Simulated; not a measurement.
# Ag3F3Hg4Lu4, a composed functional: a self-consistent calculation at fixed positions

Program: an electronic-structure code (development build), plane waves with its own PAW datasets. The cell is a stack of two films. It was generated, and needn't be a real material.

## Input

Lengths are in Å, energies in eV and positions fractional. Keys for the starting density, mixing and convergence are left out.

```yaml
crystal:
  lattice:
    - [3.516024, 0.024569, 0.024614]
    - [0.88623, 3.226933, -0.002354]
    - [0.164978, -0.060248, 22.790287]
  atoms:
    - { symbol: Ag, position: [0.156794, 0.060224, 0.081242] }
    - { symbol: Ag, position: [0.49084, 0.374803, 0.188302] }
    - { symbol: Ag, position: [0.815684, 0.717804, 0.296817] }
    - { symbol: F, position: [0.487193, 0.380061, 0.027163] }
    - { symbol: F, position: [0.820708, 0.715714, 0.135363] }
    - { symbol: F, position: [0.148985, 0.048331, 0.240743] }
    - { symbol: Hg, position: [0.370475, 0.046135, 0.367952] }
    - { symbol: Hg, position: [0.361735, 0.05382, 0.535903] }
    - { symbol: Hg, position: [0.368767, 0.051756, 0.705049] }
    - { symbol: Hg, position: [0.382603, 0.040794, 0.87172] }
    - { symbol: Lu, position: [0.868365, 0.562627, 0.452089] }
    - { symbol: Lu, position: [0.873809, 0.557216, 0.619391] }
    - { symbol: Lu, position: [0.868454, 0.540514, 0.786911] }
    - { symbol: Lu, position: [0.875414, 0.558913, 0.955916] }
kpoints:
  mp_grid: { grid: [5, 6, 1], shift: [0.5, 0.5, 0.5] }
magnetization:
  spin_polarized: false
scf:
  occupations: { method: fermi_dirac, width: 0.0103 }
  lower_state_search: "off"
hamiltonian:
  pseudopotentials: { kind: paw }
  xc: { exchange: b88, correlation: vwn5 }
basis:
  ecutwfc: 420
```

## Result

- Free energy: -140648.9876 eV per cell, -10046.3563 eV per atom (its zero depends on the PAW datasets)
- Energy extrapolated to zero smearing: -140648.9860 eV per cell
- Valence electrons: 258
- k-points at the start of the run: 15
- Spin: not polarised

Electrons near each atom are the smooth valence density's integral over a sphere (radii in Å: Ag 1.40, F 0.96, Hg 1.40, Lu 1.40). The spheres may overlap, only waves up to 11 Å⁻¹ are summed, and the values aren't ionic charges.

| Atom | Electrons |
|---|---|
| Ag 1 | 17.99 |
| Ag 2 | 17.99 |
| Ag 3 | 18.26 |
| F 4 | 6.73 |
| F 5 | 6.71 |
| F 6 | 6.72 |
| Hg 7 | 18.95 |
| Hg 8 | 18.92 |
| Hg 9 | 18.91 |
| Hg 10 | 18.91 |
| Lu 11 | 23.01 |
| Lu 12 | 23.02 |
| Lu 13 | 23.03 |
| Lu 14 | 22.90 |

Long-wave Fourier components of the smooth valence density, as its integral over the cell times exp(-iG·r), in electrons:

| h k l | d, Å | Re | Im |
|---|---|---|---|
| 0 0 1 | 22.788 | -6.79 | 5.51 |
| 0 0 2 | 11.394 | -1.01 | 4.55 |
| 0 0 3 | 7.596 | -1.63 | -0.31 |
| 0 0 4 | 5.697 | -2.93 | 2.58 |
| 0 0 5 | 4.558 | 3.09 | 4.58 |
| 0 0 6 | 3.798 | -5.17 | 19.0 |
| 1 0 0 | 3.384 | 12.4 | 13.6 |
| 1 0 1 | 3.354 | -4.65 | 4.05 |
| 1 0 -1 | 3.340 | 5.93 | -13.5 |
| 1 0 2 | 3.257 | 1.09 | 0.16 |
| 0 0 7 | 3.256 | -14.2 | -7.58 |
| 1 0 -2 | 3.230 | 22.6 | -2.16 |
| 0 1 0 | 3.221 | -16.0 | 6.90 |
| 0 1 -1 | 3.191 | -3.28 | 1.55 |

This state isn't known to be the ground state.
